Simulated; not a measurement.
# Ru4Ba2Cd8, PBEsol: a self-consistent calculation at fixed positions

Program: an electronic-structure code (development build), plane waves with its own PAW datasets. The cell is a slab in vacuum. It was generated, and needn't be a real material.

## Input

Lengths are in Å, energies in eV and positions fractional. Keys for the starting density, mixing and convergence are left out.

```yaml
crystal:
  lattice:
    - [8.246333, 0.0, 0.0]
    - [-0.320036, 9.202822, 0.0]
    - [0.0, 0.0, 20.66179809]
  atoms:
    - { symbol: Ru, position: [0.279113, 0.418558, 0.50265574] }
    - { symbol: Ru, position: [0.197993, 0.884711, 0.49660325] }
    - { symbol: Ru, position: [0.741004, 0.736376, 0.41138724] }
    - { symbol: Ru, position: [0.766963, 0.234262, 0.41842408] }
    - { symbol: Ba, position: [0.991699, 0.21003, 0.55172821] }
    - { symbol: Ba, position: [0.485815, 0.681127, 0.53992058] }
    - { symbol: Cd, position: [0.844585, 0.506032, 0.47118047] }
    - { symbol: Cd, position: [0.083906, 0.565851, 0.58861277] }
    - { symbol: Cd, position: [0.136618, 0.609916, 0.44233903] }
    - { symbol: Cd, position: [0.90639, 0.794425, 0.52123573] }
    - { symbol: Cd, position: [0.368717, 0.153762, 0.44416847] }
    - { symbol: Cd, position: [0.5924, 0.304886, 0.51559014] }
    - { symbol: Cd, position: [0.676797, 0.978955, 0.46842223] }
    - { symbol: Cd, position: [0.40524, 0.039518, 0.57389901] }
kpoints:
  mp_grid: { grid: [3, 2, 1], shift: [0.5, 0.5, 0.0] }
magnetization:
  spin_polarized: false
scf:
  occupations: { method: fermi_dirac }
  lower_state_search: "off"
hamiltonian:
  pseudopotentials: { kind: paw }
  xc: pbesol
efield:
  axis: 3
  dipole_correction: true
basis:
  ecutwfc: 420
```

## Result

- Free energy: -100446.6816 eV per cell, -7174.7630 eV per atom (its zero depends on the PAW datasets)
- Energy extrapolated to zero smearing: -100446.3735 eV per cell
- Valence electrons: 244
- k-points at the start of the run: 3
- Spin: not polarised

Electrons near each atom are the smooth valence density's integral over a sphere (radii in Å: Ru 1.40, Ba 1.40, Cd 1.40). The spheres may overlap, only waves up to 11 Å⁻¹ are summed, and the values aren't ionic charges.

| Atom | Electrons |
|---|---|
| Ru 1 | 15.00 |
| Ru 2 | 14.88 |
| Ru 3 | 14.86 |
| Ru 4 | 14.85 |
| Ba 5 | 7.37 |
| Ba 6 | 7.41 |
| Cd 7 | 18.90 |
| Cd 8 | 18.70 |
| Cd 9 | 18.87 |
| Cd 10 | 18.90 |
| Cd 11 | 18.70 |
| Cd 12 | 18.88 |
| Cd 13 | 18.86 |
| Cd 14 | 18.71 |

Long-wave Fourier components of the smooth valence density, as its integral over the cell times exp(-iG·r), in electrons:

| h k l | d, Å | Re | Im |
|---|---|---|---|
| 0 0 1 | 20.662 | -227 | -8.15 |
| 0 0 2 | 10.331 | 183 | 15.3 |
| 0 1 0 | 9.203 | -7.33 | 5.18 |
| 0 1 1 | 8.407 | 4.87 | -4.78 |
| 0 1 -1 | 8.407 | 7.83 | -3.93 |
| 1 0 0 | 8.241 | 5.12 | 5.48 |
| 1 0 1 | 7.655 | 14.7 | -2.97 |
| 1 0 -1 | 7.655 | -22.5 | -6.98 |
| 0 0 3 | 6.887 | -123 | -20.4 |
| 0 1 2 | 6.872 | -1.21 | 2.34 |
| 0 1 -2 | 6.872 | -6.62 | 2.31 |
| 1 0 2 | 6.442 | -29.6 | 1.10 |
| 1 0 -2 | 6.442 | 31.6 | 6.57 |
| 1 -1 0 | 6.248 | -41.6 | -39.0 |

This state isn't known to be the ground state.
